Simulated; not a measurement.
# Ni4As4GeTe3, r2SCAN: a self-consistent calculation at fixed positions

Program: an electronic-structure code (development build), plane waves with its own PAW datasets. The cell is a crystal's, with a point defect. It was generated, and needn't be a real material.

## Input

Lengths are in Å, energies in eV and positions fractional. Keys for the starting density, mixing and convergence are left out.

```yaml
crystal:
  lattice:
    - [5.955074, -0.048425, 0.002566]
    - [-0.048425, 5.968022, -0.007547]
    - [0.002566, -0.007547, 5.860472]
  atoms:
    - { symbol: Ni, position: [0.981503, 0.995902, 0.986998] }
    - { symbol: Ni, position: [0.500889, 0.000824, 0.494955] }
    - { symbol: Ni, position: [0.510745, 0.50127, 0.001289] }
    - { symbol: Ni, position: [0.988694, 0.503664, 0.501838] }
    - { symbol: As, position: [0.620583, 0.627371, 0.625943] }
    - { symbol: As, position: [0.874232, 0.380482, 0.123404] }
    - { symbol: As, position: [0.132429, 0.876685, 0.387832] }
    - { symbol: As, position: [0.370607, 0.114292, 0.886405] }
    - { symbol: Ge, position: [0.368732, 0.369103, 0.37226] }
    - { symbol: Te, position: [0.115975, 0.626967, 0.870087] }
    - { symbol: Te, position: [0.882846, 0.131264, 0.613898] }
    - { symbol: Te, position: [0.615843, 0.882352, 0.122112] }
kpoints:
  mp_grid: { grid: [3, 3, 3], shift: [0.5, 0.5, 0.0] }
magnetization:
  spin_polarized: false
scf:
  occupations: { method: gaussian, width: 0.0181 }
  lower_state_search: "off"
hamiltonian:
  pseudopotentials: { kind: paw }
  xc: r2scan
basis:
  ecutwfc: 500
```

## Result

- Free energy: -68127.8199 eV per cell, -5677.3183 eV per atom (its zero depends on the PAW datasets)
- Energy extrapolated to zero smearing: -68127.8193 eV per cell
- Valence electrons: 194
- k-points at the start of the run: 14
- Spin: not polarised

Electrons near each atom are the smooth valence density's integral over a sphere (radii in Å: Ni 1.38, As 1.40, Ge 1.40, Te 1.40). The spheres may overlap, only waves up to 11 Å⁻¹ are summed, and the values aren't ionic charges.

| Atom | Electrons |
|---|---|
| Ni 1 | 18.11 |
| Ni 2 | 18.08 |
| Ni 3 | 17.98 |
| Ni 4 | 18.14 |
| As 5 | 14.17 |
| As 6 | 14.18 |
| As 7 | 14.15 |
| As 8 | 14.17 |
| Ge 9 | 12.89 |
| Te 10 | 14.31 |
| Te 11 | 14.33 |
| Te 12 | 14.37 |

Long-wave Fourier components of the smooth valence density, as its integral over the cell times exp(-iG·r), in electrons:

| h k l | d, Å | Re | Im |
|---|---|---|---|
| 0 1 0 | 5.967 | 1.77 | 1.66 |
| 1 0 0 | 5.955 | 0.94 | 3.41 |
| 0 0 1 | 5.861 | 0.14 | 1.54 |
| 1 -1 0 | 4.250 | -2.47 | -2.08 |
| 0 1 -1 | 4.187 | 2.03 | -0.16 |
| 1 1 0 | 4.181 | -1.77 | -3.43 |
| 1 0 1 | 4.179 | -1.96 | 5.28 |
| 0 1 1 | 4.176 | -2.38 | -0.17 |
| 1 0 -1 | 4.175 | -1.73 | -0.96 |
| 1 -1 1 | 3.444 | 27.4 | 2.79 |
| 1 -1 -1 | 3.436 | 26.9 | -2.17 |
| 1 1 -1 | 3.406 | 25.1 | -0.16 |
| 1 1 1 | 3.402 | 26.4 | 3.38 |
| 0 2 0 | 2.984 | 55.6 | 0.03 |

This state isn't known to be the ground state.
